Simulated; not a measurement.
# MnO2H2, r2SCAN with spin-orbit coupling: a self-consistent calculation at fixed positions

Program: an electronic-structure code (development build), plane waves with its own PAW datasets. The cell is strained, with displaced atoms. It was generated, and needn't be a real material.

## Input

Lengths are in Å, energies in eV and positions fractional. Keys for the starting density, mixing and convergence are left out.

```yaml
crystal:
  lattice:
    - [1.579309, 2.72815, -0.006719]
    - [-1.587514, 2.732887, -0.00841]
    - [0.002331, -0.012041, 4.358567]
  atoms:
    - { symbol: Mn, position: [0.019017, 0.998137, 0.005315], spin: 4.5, spin_axis: [0.00053, -0.00276, 1.0] }
    - { symbol: O, position: [0.336119, 0.341212, 0.215416] }
    - { symbol: O, position: [0.693513, 0.635492, 0.766219] }
    - { symbol: H, position: [0.29605, 0.291744, 0.439261] }
    - { symbol: H, position: [0.646644, 0.700351, 0.58977] }
kpoints:
  mp_grid: { grid: [7, 7, 4], shift: [0.0, 0.0, 0.5] }
magnetization:
  noncollinear: true
  spin_orbit: true
scf:
  occupations: { method: fermi_dirac }
hamiltonian:
  pseudopotentials: { kind: paw_fr }
  xc: r2scan
basis:
  ecutwfc: 500
```

## Result

- Free energy: -5071.8715 eV per cell, -1014.3743 eV per atom (its zero depends on the PAW datasets)
- Energy extrapolated to zero smearing: -5071.8714 eV per cell
- Valence electrons: 29
- k-points at the start of the run: 196
- Spin: spinor wavefunctions
- Total spin moment of the cell: about (0.0, 0.0, 5.0) μB

Electrons near each atom are the smooth valence density's integral over a sphere (radii in Å: Mn 1.40, O 0.95, H 0.66). The spheres may overlap, only waves up to 11 Å⁻¹ are summed, and the values aren't ionic charges. The spin moments are the program's own, under a smooth weight round each atom that overlaps its neighbours', so an atom can show some of a neighbour's spin and they needn't add up to the total.

| Atom | Electrons | Spin moment (x, y, z), μB |
|---|---|---|
| Mn 1 | 14.67 | 0.00, -0.01, 4.26 |
| O 2 | 5.94 | 0.00, 0.00, 0.59 |
| O 3 | 6.13 | 0.00, 0.00, 0.49 |
| H 4 | 0.96 | 0.00, 0.00, 0.15 |
| H 5 | 1.67 | 0.00, 0.00, 0.16 |

Long-wave Fourier components of the smooth valence density, as its integral over the cell times exp(-iG·r), in electrons:

| h k l | d, Å | Re | Im |
|---|---|---|---|
| 0 0 1 | 4.359 | 12.7 | -0.17 |
| 0 1 0 | 2.743 | 4.41 | -0.21 |
| 1 0 0 | 2.736 | 5.64 | -0.84 |
| 1 1 0 | 2.731 | 5.16 | -1.15 |
| 0 1 -1 | 2.325 | 14.5 | 0.57 |
| 1 1 -1 | 2.320 | 1.91 | -0.01 |
| 1 0 -1 | 2.319 | 15.4 | -1.49 |
| 0 1 1 | 2.318 | 2.13 | -1.07 |
| 1 0 1 | 2.315 | 1.53 | -1.14 |
| 1 1 1 | 2.308 | 15.3 | -0.94 |
| 0 0 2 | 2.179 | 2.05 | -1.41 |
| 0 1 -2 | 1.709 | 9.86 | 0.19 |
| 1 1 -2 | 1.708 | 7.30 | -0.32 |
| 1 0 -2 | 1.706 | 9.13 | -1.25 |

This state isn't known to be the ground state.
